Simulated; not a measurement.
# InNCl3, revPBE: a self-consistent calculation at fixed positions

Program: an electronic-structure code (development build), plane waves with its own PAW datasets. The cell is a known structure type with other elements put in, at an estimated volume. It was generated, and needn't be a real material.

## Input

Lengths are in Å, energies in eV and positions fractional. Keys for the starting density, mixing and convergence are left out.

```yaml
crystal:
  lattice:
    - [4.718687, 0.0, 0.0]
    - [0.0, 4.718687, 0.0]
    - [0.0, 0.0, 4.718687]
  atoms:
    - { symbol: In, position: [0.0, 0.0, 0.0] }
    - { symbol: "N", position: [0.5, 0.5, 0.5] }
    - { symbol: Cl, position: [0.5, 0.5, 0.0] }
    - { symbol: Cl, position: [0.0, 0.5, 0.5] }
    - { symbol: Cl, position: [0.5, 0.0, 0.5] }
kpoints:
  mp_grid: { grid: [4, 4, 4], shift: [0.5, 0.5, 0.5] }
magnetization:
  spin_polarized: false
scf:
  occupations: { method: fermi_dirac }
  lower_state_search: "off"
hamiltonian:
  pseudopotentials: { kind: paw }
  xc: revpbe
basis:
  ecutwfc: 420
```

## Result

- Free energy: -9232.3416 eV per cell, -1846.4683 eV per atom (its zero depends on the PAW datasets)
- Energy extrapolated to zero smearing: -9232.2564 eV per cell
- Valence electrons: 39
- k-points at the start of the run: 4
- Spin: not polarised

Electrons near each atom are the smooth valence density's integral over a sphere (radii in Å: In 1.40, N 1.02, Cl 1.28). The spheres may overlap, only waves up to 11 Å⁻¹ are summed, and the values aren't ionic charges.

| Atom | Electrons |
|---|---|
| In 1 | 11.15 |
| N 2 | 4.18 |
| Cl 3 | 6.07 |
| Cl 4 | 6.07 |
| Cl 5 | 6.07 |

Long-wave Fourier components of the smooth valence density, as its integral over the cell times exp(-iG·r), in electrons:

| h k l | d, Å | Re | Im |
|---|---|---|---|
| 0 0 1 | 4.719 | 0.62 | 0.00 |
| 0 1 0 | 4.719 | 0.62 | 0.00 |
| 1 0 0 | 4.719 | 0.62 | 0.00 |
| 0 1 1 | 3.337 | 7.55 | 0.00 |
| 0 1 -1 | 3.337 | 7.55 | 0.00 |
| 1 0 1 | 3.337 | 7.55 | 0.00 |
| 1 0 -1 | 3.337 | 7.55 | 0.00 |
| 1 1 0 | 3.337 | 7.55 | 0.00 |
| 1 -1 0 | 3.337 | 7.55 | 0.00 |
| 1 1 1 | 2.724 | 13.0 | 0.00 |
| 1 1 -1 | 2.724 | 13.0 | 0.00 |
| 1 -1 1 | 2.724 | 13.0 | 0.00 |
| 1 -1 -1 | 2.724 | 13.0 | 0.00 |
| 0 0 2 | 2.359 | 15.0 | 0.00 |

This state isn't known to be the ground state.
